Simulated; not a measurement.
# Am2Br2O2, a composed functional: a self-consistent calculation at fixed positions

Program: an electronic-structure code (development build), plane waves with its own PAW datasets. The cell matches entry 1530991 of the Crystallography Open Database, at 1.026 times its volume per atom.

## Input

Lengths are in Å, energies in eV and positions fractional. Keys for the starting density, mixing and convergence are left out.

```yaml
crystal:
  lattice:
    - [4.016912, 0.0, 0.0]
    - [0.0, 4.016912, 0.0]
    - [0.0, 0.0, 7.711019]
  atoms:
    - { symbol: Am, position: [0.0, 0.5, 0.1789], spin: 6.0 }
    - { symbol: Am, position: [0.5, 0.0, 0.8211], spin: 6.0 }
    - { symbol: Br, position: [0.0, 0.5, 0.6183] }
    - { symbol: Br, position: [0.5, 0.0, 0.3817] }
    - { symbol: O, position: [0.0, 0.0, 0.0] }
    - { symbol: O, position: [0.5, 0.5, 0.0] }
kpoints:
  mp_grid: { grid: [5, 5, 3], shift: [0, 0, 0] }
magnetization:
  spin_polarized: true
scf:
  occupations: { method: fermi_dirac, width: 0.0321 }
hamiltonian:
  pseudopotentials: { kind: paw }
  xc: { exchange: pbesol, correlation: pbesol, exx: { coeff: 0.085 } }
basis:
  ecutwfc: 420
```

## Result

- Free energy: -37485.2515 eV per cell, -6247.5419 eV per atom (its zero depends on the PAW datasets)
- Energy extrapolated to zero smearing: -37485.2515 eV per cell
- Valence electrons: 60
- k-points at the start of the run: 12
- Spin: collinear
- Total spin moment of the cell: about 12.0 μB

Electrons near each atom are the smooth valence density's integral over a sphere (radii in Å: Am 1.40, Br 1.40, O 0.95). The spheres may overlap, only waves up to 11 Å⁻¹ are summed, and the values aren't ionic charges. The spin moments are the program's own, from other spheres that don't overlap.

| Atom | Electrons | Spin moment, μB |
|---|---|---|
| Am 1 | 14.21 | 5.53 |
| Am 2 | 14.21 | 5.53 |
| Br 3 | 6.11 | -0.01 |
| Br 4 | 6.11 | -0.01 |
| O 5 | 5.63 | -0.08 |
| O 6 | 5.63 | -0.08 |

Long-wave Fourier components of the smooth valence density, as the integral over the cell of the density times exp(-iG·r), in electrons:

| h k l | d, Å | Re | Im |
|---|---|---|---|
| 0 0 1 | 7.711 | 15.5 | 0.00 |
| 0 0 2 | 3.856 | -2.51 | 0.00 |
| 0 1 1 | 3.562 | 0.00 | 13.2 |
| 0 1 -1 | 3.562 | 0.00 | -13.2 |
| 1 0 1 | 3.562 | 0.00 | -13.2 |
| 1 0 -1 | 3.562 | 0.00 | 13.2 |
| 1 1 0 | 2.840 | -12.6 | 0.00 |
| 1 -1 0 | 2.840 | -12.6 | 0.00 |
| 0 1 2 | 2.782 | 0.00 | 17.2 |
| 0 1 -2 | 2.782 | 0.00 | -17.2 |
| 1 0 2 | 2.782 | 0.00 | -17.2 |
| 1 0 -2 | 2.782 | 0.00 | 17.2 |
| 1 1 1 | 2.665 | 5.12 | 0.00 |
| 1 1 -1 | 2.665 | 5.12 | 0.00 |

This state isn't known to be the ground state. An open f shell has many self-consistent states, and a run often ends in a higher one.
